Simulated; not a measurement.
# Si4Hf4Co2, a composed functional: a self-consistent calculation at fixed positions

Program: an electronic-structure code (development build), plane waves with its own PAW datasets. The cell is a known structure type with other elements put in, then strained and with its atoms displaced. It was generated, and needn't be a real material.

## Input

Lengths are in Å, energies in eV and positions fractional. Keys for the starting density, mixing and convergence are left out.

```yaml
crystal:
  lattice:
    - [0.016287, 3.90952, 0.009173]
    - [4.929504, -1.934096, -0.058232]
    - [-0.257453, 1.933867, -8.21271]
  atoms:
    - { symbol: Si, position: [0.337445, 0.245225, 0.573029] }
    - { symbol: Si, position: [0.652253, 0.748845, 0.414508] }
    - { symbol: Hf, position: [0.161853, 0.288371, 0.908672] }
    - { symbol: Hf, position: [0.826977, 0.767213, 0.08011] }
    - { symbol: Hf, position: [0.036917, 0.689484, 0.637243] }
    - { symbol: Hf, position: [0.973946, 0.292728, 0.346076] }
    - { symbol: Co, position: [0.245309, 0.887256, 0.389438] }
    - { symbol: Co, position: [0.787092, 0.118748, 0.630621] }
    - { symbol: Si, position: [0.443966, 0.821556, 0.886463] }
    - { symbol: Si, position: [0.431765, 0.110767, 0.119327] }
kpoints:
  mp_grid: { grid: [5, 4, 3], shift: [0.0, 0.0, 0.5] }
magnetization:
  spin_polarized: false
scf:
  occupations: { method: fermi_dirac, width: 0.0129 }
  lower_state_search: "off"
hamiltonian:
  pseudopotentials: { kind: paw }
  xc: { exchange: { pbe: 0.6, rpbe: 0.4 }, correlation: lyp }
basis:
  ecutwfc: 420
```

## Result

- Free energy: -75669.1211 eV per cell, -7566.9121 eV per atom (its zero depends on the PAW datasets)
- Energy extrapolated to zero smearing: -75669.1194 eV per cell
- Valence electrons: 154
- k-points at the start of the run: 31
- Spin: not polarised

Electrons near each atom are the smooth valence density's integral over a sphere (radii in Å: Si 1.40, Hf 1.40, Co 1.39). The spheres may overlap, only waves up to 11 Å⁻¹ are summed, and the values aren't ionic charges.

| Atom | Electrons |
|---|---|
| Si 1 | 4.38 |
| Si 2 | 4.30 |
| Hf 3 | 24.02 |
| Hf 4 | 24.27 |
| Hf 5 | 24.22 |
| Hf 6 | 24.12 |
| Co 7 | 17.76 |
| Co 8 | 17.45 |
| Si 9 | 3.85 |
| Si 10 | 3.85 |

Long-wave Fourier components of the smooth valence density, as its integral over the cell times exp(-iG·r), in electrons:

| h k l | d, Å | Re | Im |
|---|---|---|---|
| 0 0 1 | 8.220 | -12.3 | 1.09 |
| 0 1 0 | 4.937 | 8.89 | 0.00 |
| 0 1 -1 | 4.273 | -10.8 | 4.95 |
| 0 1 1 | 4.193 | -4.97 | -4.84 |
| 0 0 2 | 4.110 | 13.4 | 0.21 |
| 1 0 0 | 3.568 | 55.6 | -2.34 |
| 1 0 1 | 3.549 | -4.05 | 4.87 |
| 1 -1 1 | 3.542 | 45.1 | 2.58 |
| 1 -1 0 | 3.537 | -2.19 | 9.33 |
| 0 1 -2 | 3.192 | -39.2 | 12.0 |
| 0 1 2 | 3.126 | 45.3 | 4.37 |
| 1 0 -1 | 3.053 | -13.5 | 1.04 |
| 1 -1 2 | 3.028 | -10.2 | -5.85 |
| 1 -1 -1 | 3.018 | 44.1 | 7.59 |

This state isn't known to be the ground state.
